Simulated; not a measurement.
# Ti2C2O6, r2SCAN: a self-consistent calculation at fixed positions

Program: an electronic-structure code (development build), plane waves with its own PAW datasets. The cell is a known structure type with other elements put in, at an estimated volume. It was generated, and needn't be a real material.

## Input

Lengths are in Å, energies in eV and positions fractional. Keys for the starting density, mixing and convergence are left out.

```yaml
crystal:
  lattice:
    - [4.69816965, 0.0, 0.0]
    - [-2.34908533, 4.06874177, 0.0]
    - [-2.34908533, 1.35624726, 5.05716683]
  atoms:
    - { symbol: Ti, position: [0.0, 0.0, 0.0] }
    - { symbol: Ti, position: [0.5, 0.5, 0.5] }
    - { symbol: C, position: [0.25, 0.75, 0.75] }
    - { symbol: C, position: [0.75, 0.25, 0.25] }
    - { symbol: O, position: [0.5264, 0.75, 0.75] }
    - { symbol: O, position: [0.25, 0.0264, 0.75] }
    - { symbol: O, position: [0.9736, 0.4736, 0.75] }
    - { symbol: O, position: [0.4736, 0.25, 0.25] }
    - { symbol: O, position: [0.75, 0.9736, 0.25] }
    - { symbol: O, position: [0.0264, 0.5264, 0.25] }
kpoints:
  mp_grid: { grid: [5, 5, 4], shift: [0.5, 0.5, 0.0] }
magnetization:
  spin_polarized: false
scf:
  occupations: { method: fermi_dirac }
  lower_state_search: "off"
hamiltonian:
  pseudopotentials: { kind: paw }
  xc: r2scan
basis:
  ecutwfc: 500
```

## Result

- Free energy: -8925.1525 eV per cell, -892.5152 eV per atom (its zero depends on the PAW datasets)
- Energy extrapolated to zero smearing: -8924.9614 eV per cell
- Valence electrons: 68
- k-points at the start of the run: 33
- Spin: not polarised

Electrons near each atom are the smooth valence density's integral over a sphere (radii in Å: Ti 1.40, C 1.06, O 0.95). The spheres may overlap, only waves up to 11 Å⁻¹ are summed, and the values aren't ionic charges.

| Atom | Electrons |
|---|---|
| Ti 1 | 11.07 |
| Ti 2 | 11.07 |
| C 3 | 5.85 |
| C 4 | 5.85 |
| O 5 | 6.02 |
| O 6 | 6.02 |
| O 7 | 6.02 |
| O 8 | 6.02 |
| O 9 | 6.02 |
| O 10 | 6.02 |

Long-wave Fourier components of the smooth valence density, as its integral over the cell times exp(-iG·r), in electrons:

| h k l | d, Å | Re | Im |
|---|---|---|---|
| 0 1 1 | 3.586 | 5.09 | 0.00 |
| 1 0 -1 | 3.586 | 5.09 | 0.00 |
| 1 -1 0 | 3.586 | 5.09 | 0.00 |
| 0 1 -1 | 2.774 | 23.0 | 0.00 |
| 1 0 1 | 2.774 | 23.0 | 0.00 |
| 1 -1 -2 | 2.774 | 23.0 | 0.00 |
| 0 0 2 | 2.529 | -14.1 | 0.00 |
| 2 -1 -1 | 2.349 | 5.23 | 0.00 |
| 1 1 0 | 2.349 | 5.23 | 0.00 |
| 1 -2 -1 | 2.349 | 5.23 | 0.00 |
| 2 -1 0 | 2.131 | -15.2 | 0.00 |
| 1 1 1 | 2.131 | 15.2 | 0.00 |
| 1 1 -1 | 2.131 | -15.2 | 0.00 |
| 1 -2 0 | 2.131 | 15.2 | 0.00 |

This state isn't known to be the ground state.
